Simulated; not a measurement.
# Ti4Ge2O8, r2SCAN: a self-consistent calculation at fixed positions

Program: an electronic-structure code (development build), plane waves with its own PAW datasets. The cell is a known structure type with other elements put in, at an estimated volume. It was generated, and needn't be a real material.

## Input

Lengths are in Å, energies in eV and positions fractional. Keys for the starting density, mixing and convergence are left out.

```yaml
crystal:
  lattice:
    - [5.34083913, 0.0, 0.0]
    - [0.0, 9.41294937, 0.0]
    - [0.0, 0.0, 2.99825841]
  atoms:
    - { symbol: Ti, position: [0.0622, 0.3222, 0.5] }
    - { symbol: Ti, position: [0.9378, 0.6778, 0.5] }
    - { symbol: Ti, position: [0.5622, 0.1778, 0.5] }
    - { symbol: Ti, position: [0.4378, 0.8222, 0.5] }
    - { symbol: Ge, position: [0.0, 0.0, 0.0] }
    - { symbol: Ge, position: [0.5, 0.5, 0.0] }
    - { symbol: O, position: [0.2295, 0.0433, 0.5] }
    - { symbol: O, position: [0.7705, 0.9567, 0.5] }
    - { symbol: O, position: [0.7295, 0.4567, 0.5] }
    - { symbol: O, position: [0.2705, 0.5433, 0.5] }
    - { symbol: O, position: [0.3722, 0.3141, 0.0] }
    - { symbol: O, position: [0.6278, 0.6859, 0.0] }
    - { symbol: O, position: [0.8722, 0.1859, 0.0] }
    - { symbol: O, position: [0.1278, 0.8141, 0.0] }
kpoints:
  mp_grid: { grid: [4, 2, 6], shift: [0.0, 0.0, 0.0] }
magnetization:
  spin_polarized: false
scf:
  occupations: { method: fermi_dirac }
  lower_state_search: "off"
hamiltonian:
  pseudopotentials: { kind: paw }
  xc: r2scan
basis:
  ecutwfc: 500
```

## Result

- Free energy: -23179.7780 eV per cell, -1655.6984 eV per atom (its zero depends on the PAW datasets)
- Energy extrapolated to zero smearing: -23179.5992 eV per cell
- Valence electrons: 124
- k-points at the start of the run: 24
- Spin: not polarised

Electrons near each atom are the smooth valence density's integral over a sphere (radii in Å: Ti 1.40, Ge 1.40, O 0.95). The spheres may overlap, only waves up to 11 Å⁻¹ are summed, and the values aren't ionic charges.

| Atom | Electrons |
|---|---|
| Ti 1 | 10.92 |
| Ti 2 | 10.92 |
| Ti 3 | 10.92 |
| Ti 4 | 10.92 |
| Ge 5 | 14.10 |
| Ge 6 | 14.10 |
| O 7 | 5.75 |
| O 8 | 5.75 |
| O 9 | 5.75 |
| O 10 | 5.75 |
| O 11 | 5.78 |
| O 12 | 5.78 |
| O 13 | 5.78 |
| O 14 | 5.78 |

Long-wave Fourier components of the smooth valence density, as its integral over the cell times exp(-iG·r), in electrons:

| h k l | d, Å | Re | Im |
|---|---|---|---|
| 0 2 0 | 4.707 | 3.36 | 0.00 |
| 1 1 0 | 4.645 | 16.1 | 0.00 |
| 1 -1 0 | 4.645 | 16.1 | 0.00 |
| 1 2 0 | 3.531 | 9.94 | 0.00 |
| 1 -2 0 | 3.531 | -9.94 | 0.00 |
| 0 0 1 | 2.998 | -9.74 | 0.00 |
| 1 3 0 | 2.705 | 33.0 | 0.00 |
| 1 -3 0 | 2.705 | 33.0 | 0.00 |
| 2 0 0 | 2.670 | 20.3 | 0.00 |
| 2 1 0 | 2.569 | -2.61 | 0.00 |
| 2 -1 0 | 2.569 | 2.61 | 0.00 |
| 0 2 1 | 2.529 | 8.24 | 0.00 |
| 0 2 -1 | 2.529 | 8.24 | 0.00 |
| 1 1 1 | 2.519 | 29.5 | 0.00 |

This state isn't known to be the ground state.
